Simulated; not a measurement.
# PbSr3OSi, PBEsol: a self-consistent calculation at fixed positions

Program: an electronic-structure code (development build), plane waves with its own PAW datasets. The cell is a crystal's, with a point defect. It was generated, and needn't be a real material.

## Input

Lengths are in Å, energies in eV and positions fractional. Keys for the starting density, mixing and convergence are left out.

```yaml
crystal:
  lattice:
    - [5.434536, 0.022058, 0.019323]
    - [0.022058, 5.371746, -0.048991]
    - [0.019323, -0.048991, 5.351209]
  atoms:
    - { symbol: Pb, position: [0.496835, 0.504588, 0.502825] }
    - { symbol: Sr, position: [0.505274, 0.991095, 0.00614] }
    - { symbol: Sr, position: [0.001837, 0.50258, 0.002773] }
    - { symbol: Sr, position: [0.993629, 0.996506, 0.490014] }
    - { symbol: O, position: [0.0163, 0.001616, 0.998699] }
    - { symbol: Si, position: [0.451102, 0.044721, 0.509741] }
kpoints:
  mp_grid: { grid: [4, 4, 4], shift: [0.5, 0.0, 0.5] }
magnetization:
  spin_polarized: false
scf:
  occupations: { method: fermi_dirac }
  lower_state_search: "off"
hamiltonian:
  pseudopotentials: { kind: paw }
  xc: pbesol
basis:
  ecutwfc: 420
```

## Result

- Free energy: -23415.8223 eV per cell, -3902.6371 eV per atom (its zero depends on the PAW datasets)
- Energy extrapolated to zero smearing: -23415.7918 eV per cell
- Valence electrons: 54
- k-points at the start of the run: 32
- Spin: not polarised

Electrons near each atom are the smooth valence density's integral over a sphere (radii in Å: Pb 1.40, Sr 1.40, O 0.95, Si 1.40). The spheres may overlap, only waves up to 11 Å⁻¹ are summed, and the values aren't ionic charges.

| Atom | Electrons |
|---|---|
| Pb 1 | 12.17 |
| Sr 2 | 8.21 |
| Sr 3 | 7.99 |
| Sr 4 | 8.24 |
| O 5 | 5.52 |
| Si 6 | 3.61 |

Long-wave Fourier components of the smooth valence density, as its integral over the cell times exp(-iG·r), in electrons:

| h k l | d, Å | Re | Im |
|---|---|---|---|
| 1 0 0 | 5.434 | -1.11 | -1.23 |
| 0 1 0 | 5.371 | 4.71 | 0.20 |
| 0 0 1 | 5.350 | -1.16 | -0.46 |
| 1 1 0 | 3.836 | 6.63 | -0.37 |
| 1 0 1 | 3.827 | 10.4 | -0.36 |
| 0 1 -1 | 3.826 | 6.69 | 1.00 |
| 1 -1 0 | 3.804 | 6.99 | -0.50 |
| 1 0 -1 | 3.799 | 10.2 | 0.59 |
| 0 1 1 | 3.756 | 6.77 | -0.02 |
| 1 1 -1 | 3.129 | -16.4 | -0.76 |
| 1 -1 1 | 3.127 | -16.5 | 0.28 |
| 1 1 1 | 3.106 | -16.2 | -0.62 |
| 1 -1 -1 | 3.074 | -16.3 | 0.10 |
| 2 0 0 | 2.717 | 23.5 | -0.18 |

This state isn't known to be the ground state.
